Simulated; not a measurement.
# Gd3Ag3Au3, r2SCAN: a self-consistent calculation at fixed positions

Program: an electronic-structure code (development build), plane waves with its own PAW datasets. The cell is a known structure type with other elements put in, at an estimated volume. It was generated, and needn't be a real material.

## Input

Lengths are in Å, energies in eV and positions fractional. Keys for the starting density, mixing and convergence are left out.

```yaml
crystal:
  lattice:
    - [3.793881, 6.57119, 0.0]
    - [-3.793881, 6.57119, 0.0]
    - [0.0, 0.0, 3.936404]
  atoms:
    - { symbol: Gd, position: [0.585, 0.415, 0.5] }
    - { symbol: Gd, position: [0.415, 0.0, 0.5] }
    - { symbol: Gd, position: [0.0, 0.585, 0.5] }
    - { symbol: Ag, position: [0.245, 0.755, 0.0] }
    - { symbol: Ag, position: [0.755, 0.0, 0.0] }
    - { symbol: Ag, position: [0.0, 0.245, 0.0] }
    - { symbol: Au, position: [0.3333, 0.3334, 0.0] }
    - { symbol: Au, position: [0.6667, 0.6666, 0.0] }
    - { symbol: Au, position: [0.0, 0.0, 0.5] }
kpoints:
  mp_grid: { grid: [3, 3, 5], shift: [0.0, 0.0, 0.5] }
magnetization:
  spin_polarized: false
scf:
  occupations: { method: fermi_dirac, width: 0.0118 }
  lower_state_search: standard
hamiltonian:
  pseudopotentials: { kind: paw }
  xc: r2scan
basis:
  ecutwfc: 500
```

## Result

- Free energy: -90322.6145 eV per cell, -10035.8461 eV per atom (its zero depends on the PAW datasets)
- Energy extrapolated to zero smearing: -90322.6126 eV per cell
- Valence electrons: 168
- k-points at the start of the run: 23 (the crystal's symmetry wasn't imposed)
- Spin: not polarised

Electrons near each atom are the smooth valence density's integral over a sphere (radii in Å: Gd 1.40, Ag 1.40, Au 1.40). The spheres may overlap, only waves up to 11 Å⁻¹ are summed, and the values aren't ionic charges.

| Atom | Electrons |
|---|---|
| Gd 1 | 15.86 |
| Gd 2 | 15.86 |
| Gd 3 | 15.86 |
| Ag 4 | 18.17 |
| Ag 5 | 18.17 |
| Ag 6 | 18.17 |
| Au 7 | 18.01 |
| Au 8 | 18.01 |
| Au 9 | 18.04 |

Long-wave Fourier components of the smooth valence density, as its integral over the cell times exp(-iG·r), in electrons:

| h k l | d, Å | Re | Im |
|---|---|---|---|
| 0 1 0 | 6.571 | 7.07 | 0.00 |
| 1 0 0 | 6.571 | 7.09 | 0.00 |
| 1 1 0 | 6.571 | 7.09 | 0.00 |
| 0 0 1 | 3.936 | 20.5 | 0.01 |
| 1 -1 0 | 3.794 | 12.7 | 4.66 |
| 1 2 0 | 3.794 | 12.7 | 4.66 |
| 2 1 0 | 3.794 | 12.7 | -4.66 |
| 0 1 1 | 3.377 | -3.01 | 0.00 |
| 0 1 -1 | 3.377 | -3.01 | 0.00 |
| 1 0 1 | 3.377 | -2.99 | 0.00 |
| 1 0 -1 | 3.377 | -2.99 | 0.00 |
| 1 1 1 | 3.377 | -2.99 | 0.00 |
| 1 1 -1 | 3.377 | -2.99 | 0.00 |
| 0 2 0 | 3.286 | 8.89 | 0.00 |

This state isn't known to be the ground state.
